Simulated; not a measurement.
# K2As2Pb2, PBE: a self-consistent calculation at fixed positions

Program: an electronic-structure code (development build), plane waves with its own PAW datasets. The cell is a known structure type with other elements put in, then strained and with its atoms displaced. It was generated, and needn't be a real material.

## Input

Lengths are in Å, energies in eV and positions fractional. Keys for the starting density, mixing and convergence are left out.

```yaml
crystal:
  lattice:
    - [4.229467, -0.001972, -0.00227]
    - [-2.116441, 3.664106, -0.01226]
    - [-0.007106, -0.048419, 13.381568]
  atoms:
    - { symbol: K, position: [0.364479, 0.709955, 0.999983] }
    - { symbol: K, position: [0.707506, 0.319416, 0.49035] }
    - { symbol: As, position: [0.386493, 0.671221, 0.706854] }
    - { symbol: As, position: [0.621442, 0.386024, 0.154605] }
    - { symbol: Pb, position: [0.000945, 0.92837, 0.248375] }
    - { symbol: Pb, position: [0.991622, 0.972636, 0.765071] }
kpoints:
  mp_grid: { grid: [5, 5, 2], shift: [0.5, 0.5, 0.0] }
magnetization:
  spin_polarized: false
scf:
  occupations: { method: fermi_dirac }
  lower_state_search: "off"
hamiltonian:
  pseudopotentials: { kind: paw }
  xc: pbe
basis:
  ecutwfc: 420
```

## Result

- Free energy: -36599.9022 eV per cell, -6099.9837 eV per atom (its zero depends on the PAW datasets)
- Energy extrapolated to zero smearing: -36599.8721 eV per cell
- Valence electrons: 76
- k-points at the start of the run: 26
- Spin: not polarised

Electrons near each atom are the smooth valence density's integral over a sphere (radii in Å: K 1.40, As 1.40, Pb 1.40). The spheres may overlap, only waves up to 11 Å⁻¹ are summed, and the values aren't ionic charges.

| Atom | Electrons |
|---|---|
| K 1 | 7.86 |
| K 2 | 7.81 |
| As 3 | 14.29 |
| As 4 | 14.23 |
| Pb 5 | 12.16 |
| Pb 6 | 12.26 |

Long-wave Fourier components of the smooth valence density, as its integral over the cell times exp(-iG·r), in electrons:

| h k l | d, Å | Re | Im |
|---|---|---|---|
| 0 0 1 | 13.381 | 5.81 | 1.43 |
| 0 0 2 | 6.691 | -25.4 | -17.0 |
| 0 0 3 | 4.460 | -6.03 | -12.0 |
| 1 -1 0 | 3.664 | 7.80 | -4.13 |
| 0 1 0 | 3.663 | -0.98 | 8.28 |
| 1 0 0 | 3.661 | -4.31 | 2.02 |
| 0 1 -1 | 3.540 | 12.1 | 1.44 |
| 1 -1 1 | 3.537 | -19.4 | -3.02 |
| 1 0 -1 | 3.536 | -17.0 | -2.04 |
| 1 -1 -1 | 3.532 | 25.9 | 1.20 |
| 1 0 1 | 3.527 | 9.65 | -4.92 |
| 0 1 1 | 3.526 | -15.0 | 6.84 |
| 0 0 4 | 3.345 | 23.6 | 15.1 |
| 0 1 -2 | 3.223 | -10.1 | -21.2 |

This state isn't known to be the ground state.
